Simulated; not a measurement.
# Ba3Bi3Na3, PBE: a self-consistent calculation at fixed positions

Program: an electronic-structure code (development build), plane waves with its own PAW datasets. The cell is strained, with displaced atoms. It was generated, and needn't be a real material.

## Input

Lengths are in Å, energies in eV and positions fractional. Keys for the starting density, mixing and convergence are left out.

```yaml
crystal:
  lattice:
    - [4.413481, 7.321254, 0.06583]
    - [-4.164737, 7.177642, 0.142281]
    - [-0.045305, 0.071202, 5.117091]
  atoms:
    - { symbol: Ba, position: [0.415967, 0.55634, 0.995572] }
    - { symbol: Ba, position: [0.580809, 0.974148, 0.038685] }
    - { symbol: Ba, position: [0.024509, 0.418923, 0.003993] }
    - { symbol: Bi, position: [0.02207, 0.989301, 0.971714] }
    - { symbol: Na, position: [0.250782, 0.998968, 0.506606] }
    - { symbol: Na, position: [0.983937, 0.776011, 0.472715] }
    - { symbol: Na, position: [0.7142, 0.27443, 0.426098] }
    - { symbol: Bi, position: [0.688217, 0.632923, 0.537833] }
    - { symbol: Bi, position: [0.35082, 0.276929, 0.485277] }
kpoints:
  mp_grid: { grid: [3, 3, 4], shift: [0.5, 0.5, 0.5] }
magnetization:
  spin_polarized: false
scf:
  occupations: { method: fermi_dirac }
  lower_state_search: "off"
hamiltonian:
  pseudopotentials: { kind: paw }
  xc: pbe
basis:
  ecutwfc: 420
```

## Result

- Free energy: -59503.6501 eV per cell, -6611.5167 eV per atom (its zero depends on the PAW datasets)
- Energy extrapolated to zero smearing: -59503.6492 eV per cell
- Valence electrons: 102
- k-points at the start of the run: 18
- Spin: not polarised

Electrons near each atom are the smooth valence density's integral over a sphere (radii in Å: Ba 1.40, Bi 1.40, Na 1.40). The spheres may overlap, only waves up to 11 Å⁻¹ are summed, and the values aren't ionic charges.

| Atom | Electrons |
|---|---|
| Ba 1 | 7.36 |
| Ba 2 | 7.38 |
| Ba 3 | 7.37 |
| Bi 4 | 12.93 |
| Na 5 | 8.36 |
| Na 6 | 8.29 |
| Na 7 | 8.33 |
| Bi 8 | 12.99 |
| Bi 9 | 13.04 |

Long-wave Fourier components of the smooth valence density, as the integral over the cell of the density times exp(-iG·r), in electrons:

| h k l | d, Å | Re | Im |
|---|---|---|---|
| 1 0 0 | 7.492 | 0.62 | -0.99 |
| 0 1 0 | 7.270 | 3.96 | -2.17 |
| 1 1 0 | 7.244 | -0.04 | -1.55 |
| 0 0 1 | 5.115 | -15.1 | -2.25 |
| 1 -1 0 | 4.287 | 20.2 | -17.1 |
| 2 1 0 | 4.271 | 16.2 | 4.33 |
| 0 1 1 | 4.244 | 2.12 | 2.54 |
| 1 1 1 | 4.236 | 15.9 | 1.06 |
| 1 0 -1 | 4.227 | 9.50 | -5.16 |
| 1 0 1 | 4.222 | 12.4 | -1.42 |
| 1 2 0 | 4.147 | 14.7 | 1.89 |
| 0 1 -1 | 4.125 | 11.7 | 3.18 |
| 1 1 -1 | 4.123 | 5.10 | 1.84 |
| 2 0 0 | 3.746 | 2.30 | -3.16 |

This state isn't known to be the ground state.
